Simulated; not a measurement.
# Mn2P2Rb2, PBE +U: a self-consistent calculation at fixed positions

Program: an electronic-structure code (development build), plane waves with its own PAW datasets. The cell is a crystal's, with a point defect. It was generated, and needn't be a real material.

## Input

Lengths are in Å, energies in eV and positions fractional. Keys for the starting density, mixing and convergence are left out.

```yaml
crystal:
  lattice:
    - [4.527595, -0.053035, 0.044894]
    - [-0.053035, 4.426748, -0.002159]
    - [0.080525, -0.003873, 8.241189]
  atoms:
    - { symbol: Mn, position: [0.996807, 0.011636, 0.018385] }
    - { symbol: P, position: [0.472744, 0.504034, 0.982688] }
    - { symbol: Rb, position: [0.497702, 0.994998, 0.640105] }
    - { symbol: Rb, position: [0.971305, 0.510695, 0.376167] }
    - { symbol: Mn, position: [0.503045, 0.011179, 0.200049] }
    - { symbol: P, position: [0.023136, 0.502918, 0.818042] }
kpoints:
  mp_grid: { grid: [4, 4, 3], shift: [0.0, 0.5, 0.5] }
magnetization:
  spin_polarized: false
scf:
  occupations: { method: fermi_dirac }
  lower_state_search: "off"
hamiltonian:
  pseudopotentials: { kind: paw }
  xc: pbe
  hubbard: { projectors: atomic, sites: [{ species: Mn, l: d, u_eff: 2.06 }] }
basis:
  ecutwfc: 420
```

## Result

- Free energy: -15833.7020 eV per cell, -2638.9503 eV per atom (its zero depends on the PAW datasets)
- Energy extrapolated to zero smearing: -15833.5841 eV per cell
- Valence electrons: 58
- k-points at the start of the run: 24
- Spin: not polarised

Electrons near each atom are the smooth valence density's integral over a sphere (radii in Å: Mn 1.40, P 1.39, Rb 1.40). The spheres may overlap, only waves up to 11 Å⁻¹ are summed, and the values aren't ionic charges.

| Atom | Electrons |
|---|---|
| Mn 1 | 13.97 |
| P 2 | 4.12 |
| Rb 3 | 7.48 |
| Rb 4 | 7.48 |
| Mn 5 | 14.04 |
| P 6 | 4.26 |

Eigenvalues of the Hubbard occupation matrices (for one spin):

- Mn 1 3d: 0.28 0.34 0.73 0.86 0.90
- Mn 5 3d: 0.17 0.28 0.85 0.88 0.91

Long-wave Fourier components of the smooth valence density, as the integral over the cell of the density times exp(-iG·r), in electrons:

| h k l | d, Å | Re | Im |
|---|---|---|---|
| 0 0 1 | 8.240 | 14.1 | -10.1 |
| 1 0 0 | 4.526 | 0.00 | 0.44 |
| 0 1 0 | 4.426 | 18.7 | -1.07 |
| 0 0 2 | 4.120 | 1.66 | -6.99 |
| 1 0 1 | 4.000 | 7.64 | 3.21 |
| 1 0 -1 | 3.934 | 4.80 | -5.10 |
| 0 1 -1 | 3.900 | 12.9 | 6.09 |
| 0 1 1 | 3.898 | 11.2 | -8.89 |
| 1 -1 0 | 3.203 | -9.01 | 0.10 |
| 1 1 0 | 3.127 | -8.77 | 0.30 |
| 1 0 2 | 3.077 | 16.2 | 13.2 |
| 1 0 -2 | 3.017 | 16.9 | -13.0 |
| 0 1 -2 | 3.017 | 1.11 | 18.2 |
| 0 1 2 | 3.015 | -0.47 | -18.5 |

This state isn't known to be the ground state. Spin polarisation was switched off, and a magnetic state may lie much lower.
